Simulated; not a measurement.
# As2Mn2K2, a composed functional: a self-consistent calculation at fixed positions

Program: an electronic-structure code (development build), plane waves with its own PAW datasets. The cell is a known structure type with other elements put in, then strained and with its atoms displaced. It was generated, and needn't be a real material.

## Input

Lengths are in Å, energies in eV and positions fractional. Keys for the starting density, mixing and convergence are left out.

```yaml
crystal:
  lattice:
    - [4.320304, 0.037656, 0.007196]
    - [0.037656, 4.295426, 0.018403]
    - [0.013189, 0.033727, 8.006089]
  atoms:
    - { symbol: As, position: [0.987286, 0.490071, 0.186188] }
    - { symbol: As, position: [0.497818, 0.001865, 0.81528] }
    - { symbol: Mn, position: [0.004323, 0.017649, 0.98514] }
    - { symbol: Mn, position: [0.495656, 0.489429, 0.99456] }
    - { symbol: K, position: [0.998163, 0.486451, 0.646519] }
    - { symbol: K, position: [0.491868, 0.019721, 0.354986] }
kpoints:
  mp_grid: { grid: [4, 4, 3], shift: [0.0, 0.5, 0.0] }
magnetization:
  spin_polarized: false
scf:
  occupations: { method: fermi_dirac }
  lower_state_search: "off"
hamiltonian:
  pseudopotentials: { kind: paw }
  xc:
    exchange: { pbe: { weight: 1.0, kappa: 1.003, mu: 0.1868 } }
    correlation: pbesol
basis:
  ecutwfc: 420
```

## Result

- Free energy: -20549.5227 eV per cell, -3424.9204 eV per atom (its zero depends on the PAW datasets)
- Energy extrapolated to zero smearing: -20549.3634 eV per cell
- Valence electrons: 78
- k-points at the start of the run: 24
- Spin: not polarised

Electrons near each atom are the smooth valence density's integral over a sphere (radii in Å: As 1.40, Mn 1.40, K 1.40). The spheres may overlap, only waves up to 11 Å⁻¹ are summed, and the values aren't ionic charges.

| Atom | Electrons |
|---|---|
| As 1 | 14.02 |
| As 2 | 14.13 |
| Mn 3 | 14.24 |
| Mn 4 | 14.23 |
| K 5 | 7.87 |
| K 6 | 7.87 |

Long-wave Fourier components of the smooth valence density, as its integral over the cell times exp(-iG·r), in electrons:

| h k l | d, Å | Re | Im |
|---|---|---|---|
| 0 0 1 | 8.006 | 29.7 | 1.79 |
| 1 0 0 | 4.320 | -0.03 | -0.12 |
| 0 1 0 | 4.295 | -0.05 | -4.47 |
| 0 0 2 | 4.003 | 4.01 | 3.23 |
| 1 0 1 | 3.807 | 0.62 | -11.1 |
| 0 1 1 | 3.798 | -0.58 | 10.7 |
| 1 0 -1 | 3.797 | -0.85 | 10.7 |
| 0 1 -1 | 3.771 | 0.55 | -14.0 |
| 1 1 0 | 3.073 | -9.78 | -2.08 |
| 1 -1 0 | 3.019 | -9.55 | -0.48 |
| 1 0 2 | 2.941 | 0.69 | -23.6 |
| 0 1 2 | 2.941 | 0.10 | 23.9 |
| 1 0 -2 | 2.932 | -1.38 | 21.6 |
| 0 1 -2 | 2.916 | -0.08 | -25.8 |

This state isn't known to be the ground state.
